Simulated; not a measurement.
# K2Au2S2Zn6P4, a composed functional: a self-consistent calculation at fixed positions

Program: an electronic-structure code (development build), plane waves with its own PAW datasets. The cell is a stack of two films. It was generated, and needn't be a real material.

## Input

Lengths are in Å, energies in eV and positions fractional. Keys for the starting density, mixing and convergence are left out.

```yaml
crystal:
  lattice:
    - [5.385647, 0.021202, -0.035298]
    - [-0.567237, -5.287433, -0.014963]
    - [-0.08391, 0.044575, 12.789626]
  atoms:
    - { symbol: K, position: [0.388933, 0.550335, 0.40542] }
    - { symbol: K, position: [0.12319, 0.852386, 0.171429] }
    - { symbol: Au, position: [0.783165, 0.216515, 0.053131] }
    - { symbol: Au, position: [0.792846, 0.169103, 0.292688] }
    - { symbol: S, position: [0.952409, 0.974602, 0.393055] }
    - { symbol: S, position: [0.541575, 0.407745, 0.161818] }
    - { symbol: Zn, position: [0.527008, 0.266825, 0.769681] }
    - { symbol: Zn, position: [0.500321, 0.755733, 0.783167] }
    - { symbol: Zn, position: [0.989732, 0.305869, 0.521423] }
    - { symbol: Zn, position: [0.536247, 0.269485, 0.537031] }
    - { symbol: Zn, position: [0.986399, 0.765036, 0.523073] }
    - { symbol: Zn, position: [0.053817, 0.80561, 0.783578] }
    - { symbol: P, position: [0.805591, 0.007976, 0.661846] }
    - { symbol: P, position: [0.778914, 0.52391, 0.901778] }
    - { symbol: P, position: [0.259329, 0.014979, 0.914632] }
    - { symbol: P, position: [0.249935, 0.459527, 0.646162] }
kpoints:
  mp_grid: { grid: [4, 4, 2], shift: [0.5, 0.0, 0.5] }
magnetization:
  spin_polarized: false
scf:
  occupations: { method: cold, width: 0.0159 }
  lower_state_search: "off"
hamiltonian:
  pseudopotentials: { kind: paw }
  xc: { exchange: pbe, correlation: vwn5 }
basis:
  ecutwfc: 420
```

## Result

- Free energy: -54638.3828 eV per cell, -3414.8989 eV per atom (its zero depends on the PAW datasets)
- Energy extrapolated to zero smearing: -54638.3826 eV per cell
- Valence electrons: 160
- k-points at the start of the run: 16
- Spin: not polarised

Electrons near each atom are the smooth valence density's integral over a sphere (radii in Å: K 1.40, Au 1.40, S 1.32, Zn 1.40, P 1.39). The spheres may overlap, only waves up to 11 Å⁻¹ are summed, and the values aren't ionic charges.

| Atom | Electrons |
|---|---|
| K 1 | 7.98 |
| K 2 | 7.85 |
| Au 3 | 17.88 |
| Au 4 | 18.35 |
| S 5 | 6.49 |
| S 6 | 5.40 |
| Zn 7 | 11.32 |
| Zn 8 | 11.33 |
| Zn 9 | 11.67 |
| Zn 10 | 11.34 |
| Zn 11 | 11.64 |
| Zn 12 | 11.51 |
| P 13 | 4.61 |
| P 14 | 4.33 |
| P 15 | 4.30 |
| P 16 | 4.63 |

Long-wave Fourier components of the smooth valence density, as its integral over the cell times exp(-iG·r), in electrons:

| h k l | d, Å | Re | Im |
|---|---|---|---|
| 0 0 1 | 12.789 | -17.5 | 8.79 |
| 0 0 2 | 6.394 | -3.04 | -0.33 |
| 1 0 0 | 5.352 | 8.64 | 26.4 |
| 0 1 0 | 5.285 | 8.37 | -24.5 |
| 1 0 -1 | 4.962 | -24.5 | 21.5 |
| 1 0 1 | 4.913 | 6.14 | -6.93 |
| 0 1 -1 | 4.897 | 28.2 | 7.01 |
| 0 1 1 | 4.872 | -12.3 | -4.58 |
| 0 0 3 | 4.263 | -24.5 | -15.2 |
| 1 0 -2 | 4.132 | 13.5 | 8.83 |
| 0 1 -2 | 4.088 | 1.04 | -18.9 |
| 1 0 2 | 4.077 | 20.0 | -1.50 |
| 0 1 2 | 4.060 | -24.3 | -14.6 |
| 1 -1 0 | 3.988 | -16.7 | -7.33 |

This state isn't known to be the ground state.
